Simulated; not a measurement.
# ClLuO4Bi2, a composed functional: a self-consistent calculation at fixed positions

Program: an electronic-structure code (development build), plane waves with its own PAW datasets. The cell is a known structure type with other elements put in, at an estimated volume, with no exact symmetry. It was generated, and needn't be a real material.

## Input

Lengths are in Å, energies in eV and positions fractional. Keys for the starting density, mixing and convergence are left out.

```yaml
crystal:
  lattice:
    - [3.86449107, 0.00679982, 0.00278495]
    - [0.00679982, 3.89075872, 0.00085706]
    - [0.00644984, 0.00198556, 8.9758965]
  atoms:
    - { symbol: Cl, position: [0.005289, 0.937079, 0.487842] }
    - { symbol: Lu, position: [0.016239, 0.997164, 0.013488] }
    - { symbol: O, position: [0.497036, 0.015202, 0.852453] }
    - { symbol: O, position: [0.091398, 0.516866, 0.862156] }
    - { symbol: O, position: [0.576587, 0.974712, 0.146659] }
    - { symbol: O, position: [0.992866, 0.502367, 0.14292] }
    - { symbol: Bi, position: [0.536701, 0.540266, 0.732287] }
    - { symbol: Bi, position: [0.473257, 0.47113, 0.284908] }
kpoints:
  mp_grid: { grid: [3, 3, 1], shift: [0, 0, 0] }
magnetization:
  spin_polarized: false
scf:
  occupations: { method: fermi_dirac }
hamiltonian:
  pseudopotentials: { kind: paw }
  xc:
    exchange: hjs_pbesol
    correlation: pbesol
    exx: { coeff: 0.231, omega: 0.284 }
basis:
  ecutwfc: 420
```

## Result

The hybrid ran on the mesh above. Its free energy and density were then corrected to a 5×5×2 mesh, by adding the change that a PBEsol run showed between the two meshes.

- Free energy: -42525.3362 eV per cell, -5315.6670 eV per atom (its zero depends on the PAW datasets)
- Valence electrons: 86
- k-points at the start of the run: 5
- Spin: not polarised

Electrons near each atom are the smooth valence density's integral over a sphere (radii in Å: Cl 1.28, Lu 1.40, O 0.95, Bi 1.40). The spheres may overlap, only waves up to 11 Å⁻¹ are summed, and the values aren't ionic charges.

| Atom | Electrons |
|---|---|
| Cl 1 | 6.18 |
| Lu 2 | 23.04 |
| O 3 | 5.70 |
| O 4 | 5.72 |
| O 5 | 5.71 |
| O 6 | 5.70 |
| Bi 7 | 12.78 |
| Bi 8 | 12.58 |

Long-wave Fourier components of the smooth valence density, as its integral over the cell times exp(-iG·r), in electrons:

| h k l | d, Å | Re | Im |
|---|---|---|---|
| 0 0 1 | 8.976 | 27.1 | -2.32 |
| 0 0 2 | 4.488 | 0.24 | -0.45 |
| 0 1 0 | 3.891 | 4.76 | 3.79 |
| 1 0 0 | 3.865 | 4.78 | -1.79 |
| 0 1 1 | 3.570 | 14.4 | -2.43 |
| 0 1 -1 | 3.569 | 20.5 | 1.11 |
| 1 0 1 | 3.551 | 17.9 | -5.15 |
| 1 0 -1 | 3.548 | 17.1 | 1.14 |
| 0 0 3 | 2.992 | 4.20 | -6.04 |
| 0 1 2 | 2.940 | 34.8 | -3.07 |
| 0 1 -2 | 2.939 | 31.7 | 4.75 |
| 1 0 2 | 2.930 | 40.2 | -7.59 |
| 1 0 -2 | 2.926 | 29.3 | 2.33 |
| 1 1 0 | 2.747 | 16.2 | 3.09 |

This state isn't known to be the ground state.
